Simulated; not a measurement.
# Y4Na4O8, PBE: a self-consistent calculation at fixed positions

Program: an electronic-structure code (development build), plane waves with its own PAW datasets. The cell is strained, with displaced atoms. It was generated, and needn't be a real material.

## Input

Lengths are in Å, energies in eV and positions fractional. Keys for the starting density, mixing and convergence are left out.

```yaml
crystal:
  lattice:
    - [0.022545, 6.918682, 3.481707]
    - [5.085551, 0.10941, 3.404557]
    - [5.174209, -0.008033, -3.32216]
  atoms:
    - { symbol: "Y", position: [0.635495, 0.665849, 0.074369] }
    - { symbol: "Y", position: [0.370527, 0.321793, 0.910217] }
    - { symbol: Na, position: [0.154953, 0.406711, 0.315019] }
    - { symbol: Na, position: [0.848081, 0.618141, 0.672668] }
    - { symbol: "Y", position: [0.111981, 0.949614, 0.804416] }
    - { symbol: "Y", position: [0.906973, 0.038095, 0.23447] }
    - { symbol: O, position: [0.629514, 0.984814, 0.233871] }
    - { symbol: O, position: [0.62682, 0.445422, 0.861056] }
    - { symbol: O, position: [0.396008, 0.05627, 0.71046] }
    - { symbol: O, position: [0.388239, 0.554209, 0.14777] }
    - { symbol: Na, position: [0.636342, 0.190613, 0.549385] }
    - { symbol: Na, position: [0.377983, 0.798365, 0.467012] }
    - { symbol: O, position: [0.129433, 0.183604, 0.033528] }
    - { symbol: O, position: [0.124128, 0.691625, 0.616009] }
    - { symbol: O, position: [0.84421, 0.837402, 0.937051] }
    - { symbol: O, position: [0.85594, 0.355831, 0.390471] }
kpoints:
  mp_grid: { grid: [3, 4, 4], shift: [0.5, 0.0, 0.0] }
magnetization:
  spin_polarized: false
scf:
  occupations: { method: fermi_dirac }
  lower_state_search: "off"
hamiltonian:
  pseudopotentials: { kind: paw }
  xc: pbe
basis:
  ecutwfc: 420
```

## Result

- Free energy: -25901.8690 eV per cell, -1618.8668 eV per atom (its zero depends on the PAW datasets)
- Energy extrapolated to zero smearing: -25901.8690 eV per cell
- Valence electrons: 128
- k-points at the start of the run: 26
- Spin: not polarised

Electrons near each atom are the smooth valence density's integral over a sphere (radii in Å: Y 1.40, Na 1.40, O 0.95). The spheres may overlap, only waves up to 11 Å⁻¹ are summed, and the values aren't ionic charges.

| Atom | Electrons |
|---|---|
| Y 1 | 9.24 |
| Y 2 | 9.02 |
| Na 3 | 8.36 |
| Na 4 | 8.38 |
| Y 5 | 8.83 |
| Y 6 | 8.89 |
| O 7 | 5.67 |
| O 8 | 5.65 |
| O 9 | 5.62 |
| O 10 | 5.63 |
| Na 11 | 8.44 |
| Na 12 | 8.35 |
| O 13 | 5.60 |
| O 14 | 5.71 |
| O 15 | 5.60 |
| O 16 | 5.69 |

Long-wave Fourier components of the smooth valence density, as the integral over the cell of the density times exp(-iG·r), in electrons:

| h k l | d, Å | Re | Im |
|---|---|---|---|
| 1 0 0 | 6.856 | -1.99 | 2.09 |
| 1 1 0 | 5.266 | 1.58 | 1.99 |
| 1 0 -1 | 5.248 | -8.51 | 1.08 |
| 0 0 1 | 5.182 | 4.14 | 1.64 |
| 0 1 1 | 5.129 | -7.25 | 0.95 |
| 0 1 0 | 5.121 | 0.75 | 0.47 |
| 1 1 1 | 4.147 | -3.54 | -2.42 |
| 1 -1 -1 | 4.068 | 1.94 | 1.19 |
| 2 1 0 | 3.614 | -1.05 | -1.08 |
| 2 0 -1 | 3.582 | 2.61 | -4.77 |
| 1 0 1 | 3.519 | -0.03 | -0.76 |
| 1 -1 0 | 3.476 | 6.12 | -1.47 |
| 2 0 0 | 3.428 | -5.01 | -0.94 |
| 1 1 -1 | 3.362 | 0.70 | 0.70 |

This state isn't known to be the ground state.
